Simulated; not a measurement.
# Hg2La2Cs2Se5, a composed functional: a self-consistent calculation at fixed positions

Program: an electronic-structure code (development build), plane waves with its own PAW datasets. The cell is a crystal's, with a point defect. It was generated, and needn't be a real material.

## Input

Lengths are in Å, energies in eV and positions fractional. Keys for the starting density, mixing and convergence are left out.

```yaml
crystal:
  lattice:
    - [4.371279, -0.003981, -0.000589]
    - [2.192754, -7.818047, -0.000845]
    - [0.001527, -0.000798, -11.324882]
  atoms:
    - { symbol: Hg, position: [0.446194, 0.100401, 0.770059] }
    - { symbol: Hg, position: [0.542445, 0.895529, 0.246952] }
    - { symbol: La, position: [0.970562, 0.993126, 0.005792] }
    - { symbol: La, position: [0.982011, 0.021047, 0.498957] }
    - { symbol: Cs, position: [0.739682, 0.536359, 0.751106] }
    - { symbol: Cs, position: [0.263356, 0.492892, 0.245848] }
    - { symbol: Se, position: [0.633526, 0.735489, 0.455192] }
    - { symbol: Se, position: [0.6134, 0.743412, 0.051302] }
    - { symbol: Se, position: [0.357979, 0.261132, 0.541522] }
    - { symbol: Se, position: [0.090568, 0.874514, 0.741264] }
    - { symbol: Se, position: [0.909019, 0.126213, 0.253345] }
kpoints:
  mp_grid: { grid: [4, 3, 2], shift: [0.5, 0.5, 0.5] }
magnetization:
  spin_polarized: false
scf:
  occupations: { method: fermi_dirac }
  lower_state_search: "off"
hamiltonian:
  pseudopotentials: { kind: paw }
  xc: { exchange: { b88: 0.49, rpw86: 0.51 }, correlation: pbe }
total_charge: -1
basis:
  ecutwfc: 420
```

## Result

- Free energy: -79215.9778 eV per cell, -7201.4525 eV per atom (its zero depends on the PAW datasets)
- Energy extrapolated to zero smearing: -79215.9113 eV per cell
- Valence electrons: 161
- k-points at the start of the run: 12
- Spin: not polarised

Electrons near each atom are the smooth valence density's integral over a sphere (radii in Å: Hg 1.40, La 1.40, Cs 1.40, Se 1.40). The spheres may overlap, only waves up to 11 Å⁻¹ are summed, and the values aren't ionic charges.

| Atom | Electrons |
|---|---|
| Hg 1 | 18.60 |
| Hg 2 | 18.70 |
| La 3 | 8.21 |
| La 4 | 8.22 |
| Cs 5 | 6.70 |
| Cs 6 | 6.72 |
| Se 7 | 15.02 |
| Se 8 | 15.15 |
| Se 9 | 15.08 |
| Se 10 | 15.10 |
| Se 11 | 15.10 |

Long-wave Fourier components of the smooth valence density, as its integral over the cell times exp(-iG·r), in electrons:

| h k l | d, Å | Re | Im |
|---|---|---|---|
| 0 0 1 | 11.325 | -13.4 | -5.75 |
| 0 1 0 | 7.816 | 51.4 | 15.9 |
| 0 1 1 | 6.433 | 14.1 | 14.4 |
| 0 1 -1 | 6.432 | -8.28 | 13.6 |
| 0 0 2 | 5.662 | -23.5 | -5.98 |
| 0 1 2 | 4.586 | -24.0 | 10.6 |
| 0 1 -2 | 4.585 | -21.0 | 6.28 |
| 1 1 0 | 4.212 | -18.7 | -10.9 |
| 1 0 0 | 4.208 | -23.0 | 8.80 |
| 1 1 1 | 3.948 | -7.87 | -6.06 |
| 1 1 -1 | 3.947 | 21.0 | -7.85 |
| 1 0 1 | 3.945 | 25.1 | 11.9 |
| 1 0 -1 | 3.944 | -17.6 | 4.80 |
| 0 2 0 | 3.908 | -9.74 | -4.05 |

This state isn't known to be the ground state.
